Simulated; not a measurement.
# Cu2O6V2, r2SCAN: a self-consistent calculation at fixed positions

Program: an electronic-structure code (development build), plane waves with its own PAW datasets. The cell is strained, with displaced atoms. It was generated, and needn't be a real material.

## Input

Lengths are in Å, energies in eV and positions fractional. Keys for the starting density, mixing and convergence are left out.

```yaml
crystal:
  lattice:
    - [2.314253, 4.15916, 0.151352]
    - [-2.550241, 4.295408, -0.010807]
    - [0.231966, -2.741477, 4.728221]
  atoms:
    - { symbol: Cu, position: [0.14286, 0.147368, 0.426007] }
    - { symbol: Cu, position: [0.870649, 0.854756, 0.581637] }
    - { symbol: O, position: [0.441187, 0.712053, 0.227848] }
    - { symbol: O, position: [0.067519, 0.454608, 0.231692] }
    - { symbol: O, position: [0.708237, 0.072332, 0.226316] }
    - { symbol: O, position: [0.548258, 0.279851, 0.762352] }
    - { symbol: O, position: [0.942828, 0.545816, 0.769727] }
    - { symbol: O, position: [0.300521, 0.927757, 0.782672] }
    - { symbol: V, position: [0.352737, 0.350069, 0.057514] }
    - { symbol: V, position: [0.638733, 0.654176, 0.94485] }
kpoints:
  mp_grid: { grid: [5, 5, 4], shift: [0.0, 0.0, 0.5] }
magnetization:
  spin_polarized: false
scf:
  occupations: { method: fermi_dirac, width: 0.0456 }
  lower_state_search: "off"
hamiltonian:
  pseudopotentials: { kind: paw }
  xc: r2scan
basis:
  ecutwfc: 500
```

## Result

- Free energy: -22511.3780 eV per cell, -2251.1378 eV per atom (its zero depends on the PAW datasets)
- Energy extrapolated to zero smearing: -22511.3779 eV per cell
- Valence electrons: 100
- k-points at the start of the run: 50
- Spin: not polarised

Electrons near each atom are the smooth valence density's integral over a sphere (radii in Å: Cu 1.40, O 0.95, V 1.40). The spheres may overlap, only waves up to 11 Å⁻¹ are summed, and the values aren't ionic charges.

| Atom | Electrons |
|---|---|
| Cu 1 | 18.71 |
| Cu 2 | 18.71 |
| O 3 | 5.79 |
| O 4 | 5.83 |
| O 5 | 5.75 |
| O 6 | 5.78 |
| O 7 | 5.79 |
| O 8 | 5.79 |
| V 9 | 14.16 |
| V 10 | 13.93 |

Long-wave Fourier components of the smooth valence density, as its integral over the cell times exp(-iG·r), in electrons:

| h k l | d, Å | Re | Im |
|---|---|---|---|
| 0 0 1 | 4.765 | -5.79 | 0.55 |
| 0 1 0 | 4.084 | 5.57 | -0.04 |
| 1 0 0 | 4.025 | 5.90 | -1.75 |
| 1 1 -1 | 4.009 | 6.38 | -0.42 |
| 0 1 -1 | 3.763 | -12.3 | 0.19 |
| 1 1 0 | 3.692 | -14.5 | 0.86 |
| 1 0 -1 | 3.451 | -15.1 | -0.21 |
| 1 0 1 | 2.800 | -37.9 | 0.91 |
| 0 1 1 | 2.698 | -35.3 | 1.56 |
| 1 1 -2 | 2.681 | -37.1 | -0.63 |
| 1 2 -1 | 2.497 | 30.0 | -0.98 |
| 0 1 -2 | 2.430 | -4.73 | -0.58 |
| 1 -1 0 | 2.425 | 27.9 | -0.05 |
| 1 1 1 | 2.407 | -4.84 | -0.39 |

This state isn't known to be the ground state.
